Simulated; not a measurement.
# Ru2Ga2Tm, r2SCAN: a self-consistent calculation at fixed positions

Program: an electronic-structure code (development build), plane waves with its own PAW datasets. The cell is a known structure type with other elements put in, at an estimated volume. It was generated, and needn't be a real material.

## Input

Lengths are in Å, energies in eV and positions fractional. Keys for the starting density, mixing and convergence are left out.

```yaml
crystal:
  lattice:
    - [0.0, 4.13349, 0.0]
    - [4.13349, 0.0, 0.0]
    - [2.066745, 2.066745, -5.024819]
  atoms:
    - { symbol: Ru, position: [0.75, 0.25, 0.5] }
    - { symbol: Ru, position: [0.25, 0.75, 0.5] }
    - { symbol: Ga, position: [0.375, 0.375, 0.25] }
    - { symbol: Ga, position: [0.625, 0.625, 0.75] }
    - { symbol: Tm, position: [0.0, 0.0, 0.0] }
kpoints:
  mp_grid: { grid: [5, 5, 4], shift: [0.5, 0.5, 0.0] }
magnetization:
  spin_polarized: false
scf:
  occupations: { method: fermi_dirac, width: 0.0219 }
  lower_state_search: standard
hamiltonian:
  pseudopotentials: { kind: paw }
  xc: r2scan
basis:
  ecutwfc: 500
```

## Result

- Free energy: -32285.5189 eV per cell, -6457.1038 eV per atom (its zero depends on the PAW datasets)
- Energy extrapolated to zero smearing: -32285.5050 eV per cell
- Valence electrons: 81
- k-points at the start of the run: 33
- Spin: not polarised

Electrons near each atom are the smooth valence density's integral over a sphere (radii in Å: Ru 1.40, Ga 1.40, Tm 1.40). The spheres may overlap, only waves up to 11 Å⁻¹ are summed, and the values aren't ionic charges.

| Atom | Electrons |
|---|---|
| Ru 1 | 15.42 |
| Ru 2 | 15.42 |
| Ga 3 | 12.73 |
| Ga 4 | 12.73 |
| Tm 5 | 20.84 |

Long-wave Fourier components of the smooth valence density, as its integral over the cell times exp(-iG·r), in electrons:

| h k l | d, Å | Re | Im |
|---|---|---|---|
| 0 0 1 | 5.025 | -7.04 | 0.00 |
| 0 1 0 | 3.823 | 3.28 | 0.00 |
| 0 1 1 | 3.823 | 3.28 | 0.00 |
| 1 0 0 | 3.823 | 3.28 | 0.00 |
| 1 0 1 | 3.823 | 3.28 | 0.00 |
| 1 1 1 | 2.923 | 14.6 | 0.00 |
| 1 -1 0 | 2.923 | 14.6 | 0.00 |
| 0 1 2 | 2.603 | 26.3 | 0.00 |
| 0 1 -1 | 2.603 | 26.3 | 0.00 |
| 1 0 2 | 2.603 | 26.3 | 0.00 |
| 1 0 -1 | 2.603 | 26.3 | 0.00 |
| 1 1 0 | 2.526 | 30.2 | 0.00 |
| 1 1 2 | 2.526 | 30.2 | 0.00 |
| 1 -1 1 | 2.526 | 30.2 | 0.00 |

This state isn't known to be the ground state.
